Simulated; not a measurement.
# Ba2PdO3, r2SCAN with spin-orbit coupling: a self-consistent calculation at fixed positions

Program: an electronic-structure code (development build), plane waves with its own PAW datasets. The cell matches entry 1000071 of the Crystallography Open Database, at 1.024 times its volume per atom.

## Input

Lengths are in Å, energies in eV and positions fractional. Keys for the starting density, mixing and convergence are left out.

```yaml
crystal:
  lattice:
    - [0.0, 0.0, 3.866054]
    - [0.0, -4.111751, 0.0]
    - [6.719387, 2.055876, -1.933027]
  atoms:
    - { symbol: Ba, position: [0.3539, 0.3539, 0.7078] }
    - { symbol: Ba, position: [0.6461, 0.6461, 0.2922] }
    - { symbol: Pd, position: [0.0, 0.0, 0.0], spin: 1, spin_axis: [0.92199, 0.28209, -0.26524] }
    - { symbol: O, position: [0.0, 0.5, 0.0] }
    - { symbol: O, position: [0.1519, 0.1519, 0.3038] }
    - { symbol: O, position: [0.8481, 0.8481, 0.6962] }
kpoints:
  mp_grid: { grid: [5, 5, 3], shift: [0.5, 0.0, 0.5] }
magnetization:
  noncollinear: true
  spin_orbit: true
scf:
  occupations: { method: gaussian, width: 0.1028 }
hamiltonian:
  pseudopotentials: { kind: paw_fr }
  xc: r2scan
basis:
  ecutwfc: 500
```

## Result

- Free energy: -20591.5748 eV per cell, -3431.9291 eV per atom (its zero depends on the PAW datasets)
- Energy extrapolated to zero smearing: -20591.5747 eV per cell
- Valence electrons: 56
- k-points at the start of the run: 38
- Spin: spinor wavefunctions, with every site's spin moment under 0.01 μB

Electrons near each atom are the smooth valence density's integral over a sphere (radii in Å: Ba 1.40, Pd 1.40, O 0.95). The spheres may overlap, only waves up to 11 Å⁻¹ are summed, and the values aren't ionic charges.

| Atom | Electrons |
|---|---|
| Ba 1 | 7.40 |
| Ba 2 | 7.40 |
| Pd 3 | 17.52 |
| O 4 | 5.69 |
| O 5 | 5.64 |
| O 6 | 5.64 |

Long-wave Fourier components of the smooth valence density, as its integral over the cell times exp(-iG·r), in electrons:

| h k l | d, Å | Re | Im |
|---|---|---|---|
| 0 0 1 | 6.719 | 14.2 | 0.00 |
| 0 1 -1 | 3.932 | 8.32 | 0.00 |
| 0 1 0 | 3.932 | 8.32 | 0.00 |
| 1 0 0 | 3.715 | 18.4 | 0.00 |
| 1 0 -1 | 3.715 | 18.4 | 0.00 |
| 0 0 2 | 3.360 | 2.48 | 0.00 |
| 0 1 -2 | 3.029 | 4.76 | 0.00 |
| 0 1 1 | 3.029 | 4.76 | 0.00 |
| 1 0 1 | 2.927 | 13.1 | 0.00 |
| 1 0 -2 | 2.927 | 13.1 | 0.00 |
| 1 1 -1 | 2.817 | 21.4 | 0.00 |
| 1 -1 0 | 2.817 | 21.4 | 0.00 |
| 1 1 -2 | 2.598 | 1.99 | 0.00 |
| 1 -1 1 | 2.598 | 1.99 | 0.00 |

This state isn't known to be the ground state.
